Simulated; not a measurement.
# Mn2, PBE with spin-orbit coupling: a self-consistent calculation at fixed positions

Program: an electronic-structure code (development build), plane waves with its own PAW datasets. The cell is a known structure type with other elements put in, at an estimated volume. It was generated, and needn't be a real material.

## Input

Lengths are in Å, energies in eV and positions fractional. Keys for the starting density, mixing and convergence are left out.

```yaml
crystal:
  lattice:
    - [2.95942586, 0.0, 0.0]
    - [0.0, 2.95942586, 0.0]
    - [0.0, 0.0, 2.95942586]
  atoms:
    - { symbol: Mn, position: [0.0, 0.0, 0.0], spin: 3.1, spin_axis: [0.0, 0.0, 1.0] }
    - { symbol: Mn, position: [0.5, 0.5, 0.5], spin: 3.1, spin_axis: [0.86603, 0.0, -0.5] }
kpoints:
  mp_grid: { grid: [6, 6, 6], shift: [0.5, 0.5, 0.5] }
magnetization:
  noncollinear: true
  spin_orbit: true
scf:
  occupations: { method: cold, width: 0.0598 }
hamiltonian:
  pseudopotentials: { kind: paw_fr }
  xc: pbe
basis:
  ecutwfc: 420
```

## Result

The moments were held by a constraint that the input above leaves out: spin_locking {"lock_directions": true}.

- Free energy: -7797.5398 eV per cell, -3898.7699 eV per atom (its zero depends on the PAW datasets)
- Energy extrapolated to zero smearing: -7797.5408 eV per cell
- Valence electrons: 30
- k-points at the start of the run: 54
- Spin: spinor wavefunctions
- Total spin moment of the cell: about (2.1, 0.0, 1.2) μB

Electrons near each atom are the smooth valence density's integral over a sphere (radii in Å: Mn 1.40). The spheres may overlap, only waves up to 11 Å⁻¹ are summed, and the values aren't ionic charges. The spin moments are the program's own, under a smooth weight round each atom that overlaps its neighbours', so an atom can show some of a neighbour's spin and they needn't add up to the total.

| Atom | Electrons | Spin moment (x, y, z), μB |
|---|---|---|
| Mn 1 | 14.66 | 0.04, 0.00, 2.31 |
| Mn 2 | 14.66 | 2.02, 0.00, -1.12 |

Long-wave Fourier components of the smooth valence density, as its integral over the cell times exp(-iG·r), in electrons:

| h k l | d, Å | Re | Im |
|---|---|---|---|
| 0 1 1 | 2.093 | 15.6 | 0.00 |
| 0 1 -1 | 2.093 | 15.6 | 0.00 |
| 1 0 1 | 2.093 | 15.6 | 0.00 |
| 1 0 -1 | 2.093 | 15.6 | 0.00 |
| 1 1 0 | 2.093 | 15.6 | 0.00 |
| 1 -1 0 | 2.093 | 15.6 | 0.00 |
| 0 0 2 | 1.480 | 10.2 | 0.00 |
| 0 2 0 | 1.480 | 10.2 | 0.00 |
| 2 0 0 | 1.480 | 10.2 | 0.00 |
| 1 1 2 | 1.208 | 6.92 | 0.00 |
| 1 1 -2 | 1.208 | 6.92 | 0.00 |
| 1 2 1 | 1.208 | 6.92 | 0.00 |
| 1 2 -1 | 1.208 | 6.92 | 0.00 |
| 1 -2 1 | 1.208 | 6.92 | 0.00 |
